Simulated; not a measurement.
# ErCl, r2SCAN: a self-consistent calculation at fixed positions

Program: an electronic-structure code (development build), plane waves with its own PAW datasets. The cell is a known structure type with other elements put in, at an estimated volume. It was generated, and needn't be a real material.

## Input

Lengths are in Å, energies in eV and positions fractional. Keys for the starting density, mixing and convergence are left out.

```yaml
crystal:
  lattice:
    - [0.0, 2.834452, 2.834452]
    - [2.834452, 0.0, 2.834452]
    - [2.834452, 2.834452, 0.0]
  atoms:
    - { symbol: Er, position: [0.0, 0.0, 0.0] }
    - { symbol: Cl, position: [0.5, 0.5, 0.5] }
kpoints:
  mp_grid: { grid: [6, 6, 6], shift: [0.0, 0.0, 0.0] }
magnetization:
  spin_polarized: false
scf:
  occupations: { method: fermi_dirac, width: 0.0807 }
  lower_state_search: standard
hamiltonian:
  pseudopotentials: { kind: paw }
  xc: r2scan
basis:
  ecutwfc: 500
```

## Result

- Free energy: -13183.5450 eV per cell, -6591.7725 eV per atom (its zero depends on the PAW datasets)
- Energy extrapolated to zero smearing: -13183.4220 eV per cell
- Valence electrons: 29
- k-points at the start of the run: 112 (the crystal's symmetry wasn't imposed)
- Spin: not polarised

Electrons near each atom are the smooth valence density's integral over a sphere (radii in Å: Er 1.40, Cl 1.28). The spheres may overlap, only waves up to 11 Å⁻¹ are summed, and the values aren't ionic charges.

| Atom | Electrons |
|---|---|
| Er 1 | 20.09 |
| Cl 2 | 6.33 |

Long-wave Fourier components of the smooth valence density, as its integral over the cell times exp(-iG·r), in electrons:

| h k l | d, Å | Re | Im |
|---|---|---|---|
| 0 0 1 | 3.273 | 11.5 | 0.00 |
| 0 1 0 | 3.273 | 11.5 | 0.00 |
| 1 0 0 | 3.273 | 11.5 | 0.00 |
| 1 1 1 | 3.273 | 11.5 | 0.00 |
| 0 1 1 | 2.834 | 17.3 | 0.00 |
| 1 0 1 | 2.834 | 17.3 | 0.00 |
| 1 1 0 | 2.834 | 17.3 | 0.00 |
| 0 1 -1 | 2.004 | 11.8 | 0.00 |
| 1 0 -1 | 2.004 | 11.8 | 0.00 |
| 1 1 2 | 2.004 | 11.8 | 0.00 |
| 1 2 1 | 2.004 | 11.8 | 0.00 |
| 1 -1 0 | 2.004 | 11.8 | 0.00 |
| 2 1 1 | 2.004 | 11.8 | 0.00 |
| 0 1 2 | 1.709 | 7.77 | 0.00 |

This state isn't known to be the ground state.
